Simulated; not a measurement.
# RhMn, a composed functional: a self-consistent calculation at fixed positions

Program: an electronic-structure code (development build), plane waves with its own PAW datasets. The cell matches entry 1539007 of the Crystallography Open Database, at 0.979 times its volume per atom.

## Input

Lengths are in Å, energies in eV and positions fractional. Keys for the starting density, mixing and convergence are left out.

```yaml
crystal:
  lattice:
    - [3.029113, 0.0, 0.0]
    - [0.0, 3.029113, 0.0]
    - [0.0, 0.0, 3.029113]
  atoms:
    - { symbol: Rh, position: [0.5, 0.5, 0.5], spin: 1.0 }
    - { symbol: Mn, position: [0.0, 0.0, 0.0], spin: -4.5 }
kpoints:
  mp_grid: { grid: [4, 4, 4], shift: [0, 0, 0] }
magnetization:
  spin_polarized: true
scf:
  occupations: { method: fermi_dirac }
hamiltonian:
  pseudopotentials: { kind: paw }
  xc:
    exchange: pbe
    correlation: pbe
    exx: { coeff: 0.142, omega: 0.316 }
basis:
  ecutwfc: 420
```

## Result

The hybrid ran on the mesh above. Its free energy and density were then corrected to a 6×6×6 mesh, by adding the change that a PBE run showed between the two meshes.

- Free energy: -10302.9328 eV per cell, -5151.4664 eV per atom (its zero depends on the PAW datasets)
- Valence electrons: 32
- k-points at the start of the run: 10
- Spin: collinear
- Total spin moment of the cell: about -4.5 μB

Electrons near each atom are the smooth valence density's integral over a sphere (radii in Å: Rh 1.40, Mn 1.40). The spheres may overlap, only waves up to 11 Å⁻¹ are summed, and the values aren't ionic charges. The spin moments are the program's own, from other spheres that don't overlap.

| Atom | Electrons | Spin moment, μB |
|---|---|---|
| Rh 1 | 16.43 | -0.64 |
| Mn 2 | 14.47 | -3.88 |

Long-wave Fourier components of the smooth valence density, as its integral over the cell times exp(-iG·r), in electrons:

| h k l | d, Å | Re | Im |
|---|---|---|---|
| 0 0 1 | 3.029 | -0.41 | 0.00 |
| 0 1 0 | 3.029 | -0.41 | 0.00 |
| 1 0 0 | 3.029 | -0.41 | 0.00 |
| 0 1 1 | 2.142 | 15.4 | 0.00 |
| 0 1 -1 | 2.142 | 15.4 | 0.00 |
| 1 0 1 | 2.142 | 15.4 | 0.00 |
| 1 0 -1 | 2.142 | 15.4 | 0.00 |
| 1 1 0 | 2.142 | 15.4 | 0.00 |
| 1 -1 0 | 2.142 | 15.4 | 0.00 |
| 1 1 1 | 1.749 | 1.21 | 0.00 |
| 1 1 -1 | 1.749 | 1.21 | 0.00 |
| 1 -1 1 | 1.749 | 1.21 | 0.00 |
| 1 -1 -1 | 1.749 | 1.21 | 0.00 |
| 0 0 2 | 1.515 | 9.18 | 0.00 |

This state isn't known to be the ground state.
